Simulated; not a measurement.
# F6AgSn, LDA with spin-orbit coupling: a self-consistent calculation at fixed positions

Program: an electronic-structure code (development build), plane waves with its own PAW datasets. The cell is strained, with displaced atoms. It was generated, and needn't be a real material.

## Input

Lengths are in Å, energies in eV and positions fractional. Keys for the starting density, mixing and convergence are left out.

```yaml
crystal:
  lattice:
    - [5.368247, 0.006519, -0.011103]
    - [-2.603103, 4.636552, 0.039792]
    - [0.057052, -2.730161, 4.764568]
  atoms:
    - { symbol: F, position: [0.249221, 0.857001, 0.725499] }
    - { symbol: F, position: [0.754981, 0.154625, 0.261579] }
    - { symbol: F, position: [0.576367, 0.448164, 0.721697] }
    - { symbol: F, position: [0.419404, 0.562009, 0.279591] }
    - { symbol: F, position: [0.86065, 0.126362, 0.742005] }
    - { symbol: F, position: [0.138168, 0.873965, 0.268284] }
    - { symbol: Ag, position: [0.985727, 0.986461, 0.987558] }
    - { symbol: Sn, position: [0.512599, 0.007548, 0.509652] }
kpoints:
  mp_grid: { grid: [4, 5, 4], shift: [0.5, 0.0, 0.0] }
magnetization:
  noncollinear: true
  spin_orbit: true
scf:
  occupations: { method: fermi_dirac }
hamiltonian:
  pseudopotentials: { kind: paw_fr }
  xc: lda
total_charge: 1
basis:
  ecutwfc: 420
```

## Result

- Free energy: -18104.8883 eV per cell, -2263.1110 eV per atom (its zero depends on the PAW datasets)
- Energy extrapolated to zero smearing: -18104.7891 eV per cell
- Valence electrons: 74
- k-points at the start of the run: 40
- Spin: spinor wavefunctions, with every site's spin moment under 0.01 μB

Electrons near each atom are the smooth valence density's integral over a sphere (radii in Å: F 0.96, Ag 1.40, Sn 1.40). The spheres may overlap, only waves up to 11 Å⁻¹ are summed, and the values aren't ionic charges.

| Atom | Electrons |
|---|---|
| F 1 | 6.65 |
| F 2 | 6.61 |
| F 3 | 6.62 |
| F 4 | 6.62 |
| F 5 | 6.67 |
| F 6 | 6.59 |
| Ag 7 | 17.67 |
| Sn 8 | 12.95 |

Long-wave Fourier components of the smooth valence density, as its integral over the cell times exp(-iG·r), in electrons:

| h k l | d, Å | Re | Im |
|---|---|---|---|
| 0 0 1 | 4.785 | 0.17 | 1.80 |
| 1 0 0 | 4.526 | 2.13 | 2.02 |
| 1 -1 0 | 4.419 | 2.15 | 0.53 |
| 0 1 -1 | 4.298 | 2.27 | -0.97 |
| 0 1 0 | 4.043 | 28.4 | 0.89 |
| 1 -1 1 | 3.835 | 27.4 | 1.47 |
| 1 0 -1 | 3.816 | 27.6 | 1.08 |
| 1 0 1 | 2.932 | 18.3 | 1.46 |
| 1 -1 -1 | 2.865 | 15.6 | -0.62 |
| 0 1 -2 | 2.728 | 15.6 | 0.03 |
| 1 1 -1 | 2.693 | 8.78 | 1.26 |
| 2 -1 0 | 2.683 | 1.78 | 0.03 |
| 1 -2 1 | 2.654 | 2.63 | -1.02 |
| 0 1 1 | 2.535 | 6.73 | 2.11 |

This state isn't known to be the ground state.
